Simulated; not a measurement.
# Ge4Ru2Tb4, r2SCAN: a self-consistent calculation at fixed positions

Program: an electronic-structure code (development build), plane waves with its own PAW datasets. The cell matches entry 1525704 of the Crystallography Open Database, at 1.023 times its volume per atom.

## Input

Lengths are in Å, energies in eV and positions fractional. Keys for the starting density, mixing and convergence are left out.

```yaml
crystal:
  lattice:
    - [0.0, 4.304142, 0.0]
    - [5.43018, -2.152071, 0.0]
    - [-0.545119, 2.152071, -9.022678]
  atoms:
    - { symbol: Ge, position: [0.1442, 0.2288, 0.9404] }
    - { symbol: Ge, position: [0.8558, 0.7712, 0.0596] }
    - { symbol: Ru, position: [0.7728, 0.4146, 0.869] }
    - { symbol: Ru, position: [0.2272, 0.5854, 0.131] }
    - { symbol: Tb, position: [0.3138, 0.242, 0.6144] }
    - { symbol: Tb, position: [0.6862, 0.758, 0.3856] }
    - { symbol: Tb, position: [0.5027, 0.8313, 0.8259] }
    - { symbol: Tb, position: [0.4973, 0.1687, 0.1741] }
    - { symbol: Ge, position: [0.0056, 0.639, 0.6278] }
    - { symbol: Ge, position: [0.9944, 0.361, 0.3722] }
kpoints:
  mp_grid: { grid: [5, 4, 2], shift: [0.5, 0.0, 0.5] }
magnetization:
  spin_polarized: false
scf:
  occupations: { method: methfessel_paxton, width: 0.0623 }
hamiltonian:
  pseudopotentials: { kind: paw }
  xc: r2scan
basis:
  ecutwfc: 500
```

## Result

- Free energy: -68806.0454 eV per cell, -6880.6045 eV per atom (its zero depends on the PAW datasets)
- Energy extrapolated to zero smearing: -68806.0482 eV per cell
- Valence electrons: 164
- k-points at the start of the run: 20 (the crystal's symmetry wasn't imposed)
- Spin: not polarised

Electrons near each atom are the smooth valence density's integral over a sphere (radii in Å: Ge 1.40, Ru 1.40, Tb 1.40). The spheres may overlap, only waves up to 11 Å⁻¹ are summed, and the values aren't ionic charges.

| Atom | Electrons |
|---|---|
| Ge 1 | 13.31 |
| Ge 2 | 13.31 |
| Ru 3 | 15.27 |
| Ru 4 | 15.27 |
| Tb 5 | 16.77 |
| Tb 6 | 16.77 |
| Tb 7 | 16.82 |
| Tb 8 | 16.82 |
| Ge 9 | 13.13 |
| Ge 10 | 13.13 |

Long-wave Fourier components of the smooth valence density, as its integral over the cell times exp(-iG·r), in electrons:

| h k l | d, Å | Re | Im |
|---|---|---|---|
| 0 0 1 | 9.023 | 16.4 | 0.00 |
| 0 1 0 | 5.420 | -19.0 | 0.00 |
| 0 1 -1 | 4.775 | 2.37 | 0.00 |
| 0 1 1 | 4.527 | 5.71 | 0.00 |
| 0 0 2 | 4.511 | 1.00 | 0.00 |
| 1 0 0 | 3.924 | 0.89 | 0.00 |
| 1 -1 1 | 3.924 | 0.89 | 0.00 |
| 1 0 1 | 3.887 | 1.02 | 0.00 |
| 1 -1 0 | 3.887 | 1.03 | -0.01 |
| 0 1 -2 | 3.575 | -0.96 | 0.00 |
| 0 1 2 | 3.369 | -4.93 | 0.00 |
| 1 0 -1 | 3.366 | -10.4 | 0.00 |
| 1 -1 2 | 3.366 | -10.4 | 0.01 |
| 1 0 2 | 3.297 | -12.2 | 0.00 |

This state isn't known to be the ground state.
